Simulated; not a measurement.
# Sc2Au2Si2B, a composed functional: a self-consistent calculation at fixed positions

Program: an electronic-structure code (development build), plane waves with its own PAW datasets. The cell is a crystal's, with a point defect. It was generated, and needn't be a real material.

## Input

Lengths are in Å, energies in eV and positions fractional. Keys for the starting density, mixing and convergence are left out.

```yaml
crystal:
  lattice:
    - [4.367387, -0.043674, 0.033015]
    - [-2.221516, 3.851505, -0.002627]
    - [0.053325, 0.025887, 7.093914]
  atoms:
    - { symbol: Sc, position: [0.006505, 0.957913, 0.526281] }
    - { symbol: Au, position: [0.658416, 0.33909, 0.230209] }
    - { symbol: Au, position: [0.652905, 0.316216, 0.782843] }
    - { symbol: Sc, position: [0.029594, 0.99893, 0.028732] }
    - { symbol: Si, position: [0.334223, 0.659869, 0.285773] }
    - { symbol: Si, position: [0.377914, 0.696959, 0.70657] }
    - { symbol: B, position: [0.20786, 0.606728, 0.954711] }
kpoints:
  mp_grid: { grid: [5, 5, 3], shift: [0.5, 0.5, 0.5] }
magnetization:
  spin_polarized: false
scf:
  occupations: { method: fermi_dirac, width: 0.0108 }
  lower_state_search: "off"
hamiltonian:
  pseudopotentials: { kind: paw }
  xc:
    exchange: { pbe: { weight: 1.0, kappa: 0.841, mu: 0.2007 } }
    correlation: lda
basis:
  ecutwfc: 420
```

## Result

- Free energy: -32186.6475 eV per cell, -4598.0925 eV per atom (its zero depends on the PAW datasets)
- Energy extrapolated to zero smearing: -32186.6464 eV per cell
- Valence electrons: 71
- k-points at the start of the run: 38
- Spin: not polarised

Electrons near each atom are the smooth valence density's integral over a sphere (radii in Å: Sc 1.40, Au 1.40, Si 1.40, B 1.15). The spheres may overlap, only waves up to 11 Å⁻¹ are summed, and the values aren't ionic charges.

| Atom | Electrons |
|---|---|
| Sc 1 | 9.50 |
| Au 2 | 18.04 |
| Au 3 | 18.03 |
| Sc 4 | 9.67 |
| Si 5 | 3.40 |
| Si 6 | 3.83 |
| B 7 | 2.92 |

Long-wave Fourier components of the smooth valence density, as its integral over the cell times exp(-iG·r), in electrons:

| h k l | d, Å | Re | Im |
|---|---|---|---|
| 0 0 1 | 7.093 | 6.64 | 0.32 |
| 0 1 0 | 3.829 | -1.36 | -18.0 |
| 1 -1 0 | 3.826 | -1.77 | -23.9 |
| 1 0 0 | 3.761 | -2.42 | 16.6 |
| 0 0 2 | 3.547 | -12.9 | -2.03 |
| 1 -1 1 | 3.381 | -3.88 | -4.25 |
| 0 1 1 | 3.380 | -2.71 | -3.70 |
| 0 1 -1 | 3.359 | -2.56 | -6.61 |
| 1 -1 -1 | 3.354 | -1.75 | -0.99 |
| 1 0 1 | 3.346 | -1.17 | 0.81 |
| 1 0 -1 | 3.300 | -1.97 | 1.94 |
| 1 -1 2 | 2.614 | 18.8 | 8.60 |
| 0 1 2 | 2.612 | 20.9 | 13.3 |
| 1 0 2 | 2.602 | 21.1 | -21.6 |

This state isn't known to be the ground state.
